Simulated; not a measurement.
# F6ReK2, PBE: a self-consistent calculation at fixed positions

Program: an electronic-structure code (development build), plane waves with its own PAW datasets. The cell is a slab in vacuum. It was generated, and needn't be a real material.

## Input

Lengths are in Å, energies in eV and positions fractional. Keys for the starting density, mixing and convergence are left out.

```yaml
crystal:
  lattice:
    - [5.701606, 0.0, 0.0]
    - [0.158644, 4.73228, 0.0]
    - [0.0, 0.0, 14.858407]
  atoms:
    - { symbol: F, position: [0.004205, 0.812052, 0.241892] }
    - { symbol: F, position: [0.476898, 0.800792, 0.254205] }
    - { symbol: F, position: [0.242071, 0.758756, 0.060815] }
    - { symbol: F, position: [0.487309, 0.235433, 0.121954] }
    - { symbol: F, position: [0.274358, 0.298028, 0.304263] }
    - { symbol: F, position: [0.010212, 0.245518, 0.127986] }
    - { symbol: Re, position: [0.231313, 0.033262, 0.178266] }
    - { symbol: K, position: [0.769594, 0.352663, 0.313409] }
    - { symbol: K, position: [0.754942, 0.694006, 0.060343] }
kpoints:
  mp_grid: { grid: [3, 4, 1], shift: [0.0, 0.0, 0.0] }
magnetization:
  spin_polarized: true
  magnetic_field: -178.32
scf:
  occupations: { method: fermi_dirac }
hamiltonian:
  pseudopotentials: { kind: paw }
  xc: pbe
basis:
  ecutwfc: 420
```

## Result

- Free energy: -18797.1631 eV per cell, -2088.5737 eV per atom (its zero depends on the PAW datasets)
- Energy extrapolated to zero smearing: -18797.1614 eV per cell
- Valence electrons: 75
- k-points at the start of the run: 7
- Spin: collinear
- Total spin moment of the cell: about -3.0 μB

Electrons near each atom are the smooth valence density's integral over a sphere (radii in Å: F 0.96, Re 1.40, K 1.40). The spheres may overlap, only waves up to 11 Å⁻¹ are summed, and the values aren't ionic charges. The spin moments are the program's own, from other spheres that don't overlap.

| Atom | Electrons | Spin moment, μB |
|---|---|---|
| F 1 | 6.73 | -0.09 |
| F 2 | 6.68 | -0.06 |
| F 3 | 6.64 | -0.03 |
| F 4 | 6.72 | -0.08 |
| F 5 | 6.62 | -0.01 |
| F 6 | 6.86 | -0.14 |
| Re 7 | 14.08 | -1.11 |
| K 8 | 7.78 | 0.00 |
| K 9 | 7.79 | 0.00 |

Long-wave Fourier components of the smooth valence density, as the integral over the cell of the density times exp(-iG·r), in electrons:

| h k l | d, Å | Re | Im |
|---|---|---|---|
| 0 0 1 | 14.858 | 25.2 | -57.3 |
| 0 0 2 | 7.429 | -22.1 | -24.5 |
| 1 0 0 | 5.698 | 1.75 | -13.2 |
| 1 0 1 | 5.321 | -10.5 | -7.24 |
| 1 0 -1 | 5.321 | 13.3 | -4.43 |
| 0 0 3 | 4.953 | -3.00 | -0.04 |
| 0 1 0 | 4.732 | 8.19 | -1.77 |
| 1 0 2 | 4.521 | -10.5 | 5.82 |
| 1 0 -2 | 4.521 | 9.08 | 10.5 |
| 0 1 1 | 4.509 | 0.67 | -2.36 |
| 0 1 -1 | 4.509 | 10.6 | 14.3 |
| 0 1 2 | 3.991 | -5.71 | -4.71 |
| 0 1 -2 | 3.991 | -9.56 | 17.7 |
| 1 0 3 | 3.738 | 0.43 | 10.3 |

This state isn't known to be the ground state.
